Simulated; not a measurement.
# GdCuGa3, PBE: a self-consistent calculation at fixed positions

Program: an electronic-structure code (development build), plane waves with its own PAW datasets. The cell matches entry 4344617 of the Crystallography Open Database, at 1.034 times its volume per atom.

## Input

Lengths are in Å, energies in eV and positions fractional. Keys for the starting density, mixing and convergence are left out.

```yaml
crystal:
  lattice:
    - [-2.08227275, 2.08227275, 5.32458222]
    - [2.08227275, -2.08227275, 5.32458222]
    - [2.08227275, 2.08227275, -5.32458222]
  atoms:
    - { symbol: Gd, position: [0.11609, 0.11609, 0.0] }
    - { symbol: Cu, position: [0.5141, 0.5141, 0.0] }
    - { symbol: Ga, position: [0.86627, 0.36627, 0.5] }
    - { symbol: Ga, position: [0.36627, 0.86627, 0.5] }
    - { symbol: Ga, position: [0.7359, 0.7359, 0.0] }
kpoints:
  mp_grid: { grid: [5, 5, 6], shift: [0.0, 0.0, 0.5] }
magnetization:
  spin_polarized: true
scf:
  occupations: { method: fermi_dirac, width: 0.0415 }
hamiltonian:
  pseudopotentials: { kind: paw }
  xc: pbe
basis:
  ecutwfc: 420
```

## Result

- Free energy: -27308.6569 eV per cell, -5461.7314 eV per atom (its zero depends on the PAW datasets)
- Energy extrapolated to zero smearing: -27308.6518 eV per cell
- Valence electrons: 76
- k-points at the start of the run: 45
- Spin: collinear
- Total spin moment of the cell: about 7.0 μB

Electrons near each atom are the smooth valence density's integral over a sphere (radii in Å: Gd 1.40, Cu 1.40, Ga 1.40). The spheres may overlap, only waves up to 11 Å⁻¹ are summed, and the values aren't ionic charges. The spin moments are the program's own, from other spheres that don't overlap.

| Atom | Electrons | Spin moment, μB |
|---|---|---|
| Gd 1 | 15.66 | 6.96 |
| Cu 2 | 18.74 | 0.01 |
| Ga 3 | 12.21 | -0.01 |
| Ga 4 | 12.21 | -0.01 |
| Ga 5 | 12.44 | -0.01 |

Long-wave Fourier components of the smooth valence density, as its integral over the cell times exp(-iG·r), in electrons:

| h k l | d, Å | Re | Im |
|---|---|---|---|
| 1 1 -1 | 5.325 | 5.02 | 2.95 |
| 0 1 0 | 3.878 | -7.60 | 3.34 |
| 0 1 -1 | 3.878 | -7.60 | 3.34 |
| 1 0 0 | 3.878 | -7.60 | 3.34 |
| 1 0 -1 | 3.878 | -7.60 | 3.34 |
| 0 0 1 | 2.945 | 15.6 | 0.00 |
| 1 -1 0 | 2.945 | 15.6 | 0.00 |
| 1 2 -2 | 2.701 | -16.5 | -12.3 |
| 1 2 -1 | 2.701 | -16.5 | -12.3 |
| 2 1 -2 | 2.701 | -16.5 | -12.3 |
| 2 1 -1 | 2.701 | -16.5 | -12.3 |
| 2 2 -2 | 2.662 | -4.74 | -7.59 |
| 0 2 -1 | 2.577 | 7.88 | -29.2 |
| 1 1 0 | 2.577 | 7.88 | -29.2 |

This state isn't known to be the ground state.
